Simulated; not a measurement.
# CsHgCl3RuSnCu2S4, PBE: a self-consistent calculation at fixed positions

Program: an electronic-structure code (development build), plane waves with its own PAW datasets. The cell is a stack of two films. It was generated, and needn't be a real material.

## Input

Lengths are in Å, energies in eV and positions fractional. Keys for the starting density, mixing and convergence are left out.

```yaml
crystal:
  lattice:
    - [5.479604, 0.113603, 0.069426]
    - [-0.113603, -5.482651, 0.041561]
    - [0.144526, -0.086519, 11.398485]
  atoms:
    - { symbol: Cs, position: [0.094559, 0.544854, 0.355168] }
    - { symbol: Hg, position: [0.620555, 0.049946, 0.125057] }
    - { symbol: Cl, position: [0.087501, 0.043884, 0.129913] }
    - { symbol: Cl, position: [0.604703, 0.060172, 0.35725] }
    - { symbol: Cl, position: [0.59435, 0.55816, 0.119986] }
    - { symbol: Ru, position: [0.83198, 0.714345, 0.568265] }
    - { symbol: Sn, position: [0.318631, 0.231763, 0.554449] }
    - { symbol: Cu, position: [0.330611, 0.694337, 0.803573] }
    - { symbol: Cu, position: [0.852001, 0.217295, 0.800617] }
    - { symbol: S, position: [0.595524, 0.489293, 0.90778] }
    - { symbol: S, position: [0.129256, 0.477279, 0.684915] }
    - { symbol: S, position: [0.057974, 0.945493, 0.915806] }
    - { symbol: S, position: [0.561526, 0.992781, 0.684155] }
kpoints:
  mp_grid: { grid: [4, 4, 2], shift: [0.5, 0.5, 0.0] }
magnetization:
  spin_polarized: false
scf:
  occupations: { method: fermi_dirac }
  lower_state_search: "off"
hamiltonian:
  pseudopotentials: { kind: paw }
  xc: pbe
basis:
  ecutwfc: 420
```

## Result

- Free energy: -51482.4711 eV per cell, -3960.1901 eV per atom (its zero depends on the PAW datasets)
- Energy extrapolated to zero smearing: -51482.2402 eV per cell
- Valence electrons: 142
- k-points at the start of the run: 16
- Spin: not polarised

Electrons near each atom are the smooth valence density's integral over a sphere (radii in Å: Cs 1.40, Hg 1.40, Cl 1.28, Ru 1.40, Sn 1.40, Cu 1.40, S 1.32). The spheres may overlap, only waves up to 11 Å⁻¹ are summed, and the values aren't ionic charges.

| Atom | Electrons |
|---|---|
| Cs 1 | 6.71 |
| Hg 2 | 18.42 |
| Cl 3 | 6.15 |
| Cl 4 | 6.17 |
| Cl 5 | 6.14 |
| Ru 6 | 14.71 |
| Sn 7 | 12.35 |
| Cu 8 | 18.76 |
| Cu 9 | 18.44 |
| S 10 | 5.15 |
| S 11 | 5.58 |
| S 12 | 5.10 |
| S 13 | 5.35 |

Long-wave Fourier components of the smooth valence density, as its integral over the cell times exp(-iG·r), in electrons:

| h k l | d, Å | Re | Im |
|---|---|---|---|
| 0 0 1 | 11.395 | 4.44 | 27.7 |
| 0 0 2 | 5.697 | -14.7 | -11.9 |
| 0 1 0 | 5.479 | 11.5 | -3.27 |
| 1 0 0 | 5.475 | -8.39 | 11.4 |
| 1 0 1 | 4.985 | -0.22 | 17.9 |
| 0 1 1 | 4.969 | 6.80 | -17.3 |
| 0 1 -1 | 4.907 | 16.3 | 11.4 |
| 1 0 -1 | 4.886 | -17.4 | -2.11 |
| 1 0 2 | 3.999 | 11.1 | 12.4 |
| 0 1 2 | 3.981 | -1.80 | -13.2 |
| 1 -1 0 | 3.956 | -17.1 | 17.8 |
| 0 1 -2 | 3.918 | 2.87 | 16.5 |
| 1 0 -2 | 3.898 | -12.0 | -8.89 |
| 0 0 3 | 3.798 | -37.2 | -14.0 |

This state isn't known to be the ground state.
